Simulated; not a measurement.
# Cl3KMn, HSE06: a self-consistent calculation at fixed positions

Program: an electronic-structure code (development build), plane waves with its own PAW datasets. The cell is a known structure type with other elements put in, then strained and with its atoms displaced. It was generated, and needn't be a real material.

## Input

Lengths are in Å, energies in eV and positions fractional. Keys for the starting density, mixing and convergence are left out.

```yaml
crystal:
  lattice:
    - [4.914217, -0.020705, 0.077181]
    - [-0.020705, 4.902137, -0.044544]
    - [0.077181, -0.044544, 5.032742]
  atoms:
    - { symbol: Cl, position: [0.476294, 0.996508, 0.914664] }
    - { symbol: Cl, position: [0.987637, 0.458438, 0.035385] }
    - { symbol: Cl, position: [0.986124, 0.95834, 0.434018] }
    - { symbol: K, position: [0.507758, 0.517987, 0.48485] }
    - { symbol: Mn, position: [0.004732, 0.029149, 0.026932], spin: 4.5 }
kpoints:
  mp_grid: { grid: [2, 2, 2], shift: [0, 0, 0] }
magnetization:
  spin_polarized: true
scf:
  occupations: { method: fermi_dirac, width: 0.0691 }
hamiltonian:
  pseudopotentials: { kind: paw }
  xc: hse06
basis:
  ecutwfc: 420
```

## Result

The hybrid ran on the mesh above. Its free energy and density were then corrected to a 4×4×4 mesh, by adding the change that a PBE run showed between the two meshes.

- Free energy: -8684.7053 eV per cell, -1736.9411 eV per atom (its zero depends on the PAW datasets)
- Valence electrons: 45
- k-points at the start of the run: 8
- Spin: collinear
- Total spin moment of the cell: about 5.0 μB

Electrons near each atom are the smooth valence density's integral over a sphere (radii in Å: Cl 1.28, K 1.40, Mn 1.40). The spheres may overlap, only waves up to 11 Å⁻¹ are summed, and the values aren't ionic charges. The spin moments are the program's own, from other spheres that don't overlap.

| Atom | Electrons | Spin moment, μB |
|---|---|---|
| Cl 1 | 6.30 | 0.06 |
| Cl 2 | 6.41 | 0.07 |
| Cl 3 | 6.42 | 0.07 |
| K 4 | 7.80 | 0.00 |
| Mn 5 | 14.52 | 4.03 |

Long-wave Fourier components of the smooth valence density, as the integral over the cell of the density times exp(-iG·r), in electrons:

| h k l | d, Å | Re | Im |
|---|---|---|---|
| 0 0 1 | 5.030 | 10.7 | -3.47 |
| 1 0 0 | 4.912 | 11.3 | 0.04 |
| 0 1 0 | 4.901 | 11.1 | -1.43 |
| 1 0 1 | 3.570 | 13.9 | -7.57 |
| 0 1 -1 | 3.542 | 12.4 | -4.83 |
| 1 -1 0 | 3.484 | 12.4 | 1.60 |
| 0 1 1 | 3.480 | 12.1 | -4.64 |
| 1 0 -1 | 3.461 | 12.6 | 5.01 |
| 1 1 0 | 3.456 | 12.2 | -4.03 |
| 1 -1 1 | 2.911 | -3.81 | -2.53 |
| 1 1 1 | 2.861 | -3.66 | -8.37 |
| 1 1 -1 | 2.836 | -3.72 | 0.42 |
| 1 -1 -1 | 2.819 | -4.20 | 6.34 |
| 0 0 2 | 2.515 | 18.2 | 0.82 |

This state isn't known to be the ground state. The atoms' spin moments are those before the correction to the finer mesh.
